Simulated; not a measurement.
# Ba2Ti2O6, PBE +U: a self-consistent calculation at fixed positions

Program: an electronic-structure code (development build), plane waves with its own PAW datasets. The cell matches entry 2100858 of the Crystallography Open Database, at 1.016 times its volume per atom.

## Input

Lengths are in Å, energies in eV and positions fractional. Keys for the starting density, mixing and convergence are left out.

```yaml
crystal:
  lattice:
    - [4.02129191, 4.02129191, 0.0]
    - [4.02129191, -4.02129191, 0.0]
    - [0.0, 0.0, 4.0395897]
  atoms:
    - { symbol: Ba, position: [0.0, 0.0, 0.0] }
    - { symbol: Ba, position: [0.5, 0.5, 0.0] }
    - { symbol: Ti, position: [0.0, 0.5, 0.482] }
    - { symbol: Ti, position: [0.5, 0.0, 0.482] }
    - { symbol: O, position: [0.0, 0.5, 0.016] }
    - { symbol: O, position: [0.5, 0.0, 0.016] }
    - { symbol: O, position: [0.25, 0.25, 0.515] }
    - { symbol: O, position: [0.75, 0.75, 0.515] }
    - { symbol: O, position: [0.25, 0.75, 0.515] }
    - { symbol: O, position: [0.75, 0.25, 0.515] }
kpoints:
  mp_grid: { grid: [3, 3, 5], shift: [0.0, 0.0, 0.5] }
magnetization:
  spin_polarized: false
scf:
  occupations: { method: fermi_dirac, width: 0.0243 }
hamiltonian:
  pseudopotentials: { kind: paw }
  xc: pbe
  hubbard:
    projectors: atomic
    sites: [{ species: Ti, l: d, u: 5.19, j: 0.69 }]
basis:
  ecutwfc: 420
```

## Result

- Free energy: -20308.9926 eV per cell, -2030.8993 eV per atom (its zero depends on the PAW datasets)
- Energy extrapolated to zero smearing: -20308.9926 eV per cell
- Valence electrons: 80
- k-points at the start of the run: 9
- Spin: not polarised

Electrons near each atom are the smooth valence density's integral over a sphere (radii in Å: Ba 1.40, Ti 1.40, O 0.95). The spheres may overlap, only waves up to 11 Å⁻¹ are summed, and the values aren't ionic charges.

| Atom | Electrons |
|---|---|
| Ba 1 | 7.45 |
| Ba 2 | 7.45 |
| Ti 3 | 11.60 |
| Ti 4 | 11.60 |
| O 5 | 5.72 |
| O 6 | 5.72 |
| O 7 | 5.71 |
| O 8 | 5.71 |
| O 9 | 5.71 |
| O 10 | 5.71 |

Eigenvalues of the Hubbard occupation matrices (for one spin):

- Ti 3 3d: 0.27 0.29 0.29 0.48 0.48
- Ti 4 3d: 0.27 0.29 0.29 0.48 0.48

Long-wave Fourier components of the smooth valence density, as its integral over the cell times exp(-iG·r), in electrons:

| h k l | d, Å | Re | Im |
|---|---|---|---|
| 0 0 1 | 4.040 | -16.9 | -1.07 |
| 1 1 0 | 4.021 | -16.9 | 0.00 |
| 1 -1 0 | 4.021 | -16.9 | 0.00 |
| 1 1 1 | 2.850 | 11.1 | 2.48 |
| 1 1 -1 | 2.850 | 11.1 | -2.48 |
| 1 -1 1 | 2.850 | 11.1 | 2.48 |
| 1 -1 -1 | 2.850 | 11.1 | -2.48 |
| 0 2 0 | 2.844 | 11.0 | 0.00 |
| 2 0 0 | 2.844 | 11.0 | 0.00 |
| 0 2 1 | 2.325 | 14.3 | -3.45 |
| 0 2 -1 | 2.325 | 14.3 | 3.45 |
| 2 0 1 | 2.325 | 14.3 | -3.45 |
| 2 0 -1 | 2.325 | 14.3 | 3.45 |
| 0 0 2 | 2.020 | 29.5 | -1.44 |

This state isn't known to be the ground state.
